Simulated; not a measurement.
# Zn7BiO8Ca4As8, a composed functional: a self-consistent calculation at fixed positions

Program: an electronic-structure code (development build), plane waves with its own PAW datasets. The cell is a crystal's, with a point defect. It was generated, and needn't be a real material.

## Input

Lengths are in Å, energies in eV and positions fractional. Keys for the starting density, mixing and convergence are left out.

```yaml
crystal:
  lattice:
    - [5.435898, 9.297627, -0.0342]
    - [-5.504151, 9.337032, 0.041682]
    - [-0.056179, 0.003198, 8.071883]
  atoms:
    - { symbol: Zn, position: [0.32133, 0.340589, 0.698291] }
    - { symbol: Zn, position: [0.328574, 0.819645, 0.700155] }
    - { symbol: Zn, position: [0.836771, 0.329774, 0.702254] }
    - { symbol: Bi, position: [0.828998, 0.838298, 0.709358] }
    - { symbol: Zn, position: [0.166113, 0.167553, 0.3021] }
    - { symbol: Zn, position: [0.167415, 0.660983, 0.301802] }
    - { symbol: Zn, position: [0.666302, 0.168059, 0.294978] }
    - { symbol: Zn, position: [0.661688, 0.674274, 0.293686] }
    - { symbol: O, position: [0.332384, 0.340321, 0.455491] }
    - { symbol: O, position: [0.342923, 0.824409, 0.455005] }
    - { symbol: O, position: [0.837158, 0.331798, 0.452113] }
    - { symbol: O, position: [0.831495, 0.834759, 0.442406] }
    - { symbol: O, position: [0.165994, 0.174918, 0.549703] }
    - { symbol: O, position: [0.164831, 0.664452, 0.554406] }
    - { symbol: O, position: [0.664489, 0.170585, 0.551452] }
    - { symbol: O, position: [0.654026, 0.678907, 0.552167] }
    - { symbol: Ca, position: [0.001527, 0.003982, 0.991943] }
    - { symbol: Ca, position: [0.001504, 0.492695, 0.009445] }
    - { symbol: Ca, position: [0.513211, 0.994324, 0.997725] }
    - { symbol: Ca, position: [0.506951, 0.497106, 0.002469] }
    - { symbol: As, position: [0.32963, 0.334721, 0.262556] }
    - { symbol: As, position: [0.334119, 0.832891, 0.256469] }
    - { symbol: As, position: [0.829052, 0.334427, 0.258166] }
    - { symbol: As, position: [0.83085, 0.834511, 0.246775] }
    - { symbol: As, position: [0.172374, 0.170601, 0.754145] }
    - { symbol: As, position: [0.162802, 0.664045, 0.755859] }
    - { symbol: As, position: [0.667022, 0.162954, 0.744865] }
    - { symbol: As, position: [0.67836, 0.668481, 0.751312] }
kpoints:
  mp_grid: { grid: [2, 2, 3], shift: [0.0, 0.0, 0.0] }
magnetization:
  spin_polarized: false
scf:
  occupations: { method: fermi_dirac }
  lower_state_search: "off"
hamiltonian:
  pseudopotentials: { kind: paw }
  xc: { exchange: r2scan, correlation: pbesol }
basis:
  ecutwfc: 500
```

## Result

- Free energy: -86544.4233 eV per cell, -3090.8723 eV per atom (its zero depends on the PAW datasets)
- Energy extrapolated to zero smearing: -86544.2529 eV per cell
- Valence electrons: 307
- k-points at the start of the run: 8
- Spin: not polarised

Electrons near each atom are the smooth valence density's integral over a sphere (radii in Å: Zn 1.40, Bi 1.40, O 0.95, Ca 1.40, As 1.40). The spheres may overlap, only waves up to 11 Å⁻¹ are summed, and the values aren't ionic charges.

| Atom | Electrons |
|---|---|
| Zn 1 | 10.97 |
| Zn 2 | 10.93 |
| Zn 3 | 10.91 |
| Bi 4 | 12.72 |
| Zn 5 | 10.94 |
| Zn 6 | 10.89 |
| Zn 7 | 10.88 |
| Zn 8 | 10.86 |
| O 9 | 5.96 |
| O 10 | 5.89 |
| O 11 | 5.93 |
| O 12 | 5.95 |
| O 13 | 5.83 |
| O 14 | 5.85 |
| O 15 | 5.94 |
| O 16 | 5.85 |
| Ca 17 | 8.15 |
| Ca 18 | 8.15 |
| Ca 19 | 8.16 |
| Ca 20 | 8.14 |
| As 21 | 15.02 |
| As 22 | 14.80 |
| As 23 | 14.99 |
| As 24 | 14.95 |
| As 25 | 14.61 |
| As 26 | 14.72 |
| As 27 | 15.03 |
| As 28 | 14.76 |

Long-wave Fourier components of the smooth valence density, as its integral over the cell times exp(-iG·r), in electrons:

| h k l | d, Å | Re | Im |
|---|---|---|---|
| 0 1 0 | 9.464 | -0.23 | 2.15 |
| 1 0 0 | 9.404 | 1.74 | 2.78 |
| 1 1 0 | 9.317 | -3.57 | 4.08 |
| 0 0 1 | 8.071 | -37.8 | 2.54 |
| 0 1 1 | 6.179 | -0.35 | 2.77 |
| 1 0 -1 | 6.160 | 2.06 | -0.30 |
| 0 1 -1 | 6.104 | 2.69 | 0.25 |
| 1 1 1 | 6.103 | -3.55 | -2.01 |
| 1 1 -1 | 6.098 | 2.72 | 0.55 |
| 1 0 1 | 6.090 | 0.67 | 5.52 |
| 1 -1 0 | 5.470 | 1.20 | 7.15 |
| 1 2 0 | 5.418 | -1.64 | 0.20 |
| 2 1 0 | 5.385 | -1.50 | -0.01 |
| 0 2 0 | 4.732 | -85.3 | 2.76 |

This state isn't known to be the ground state.
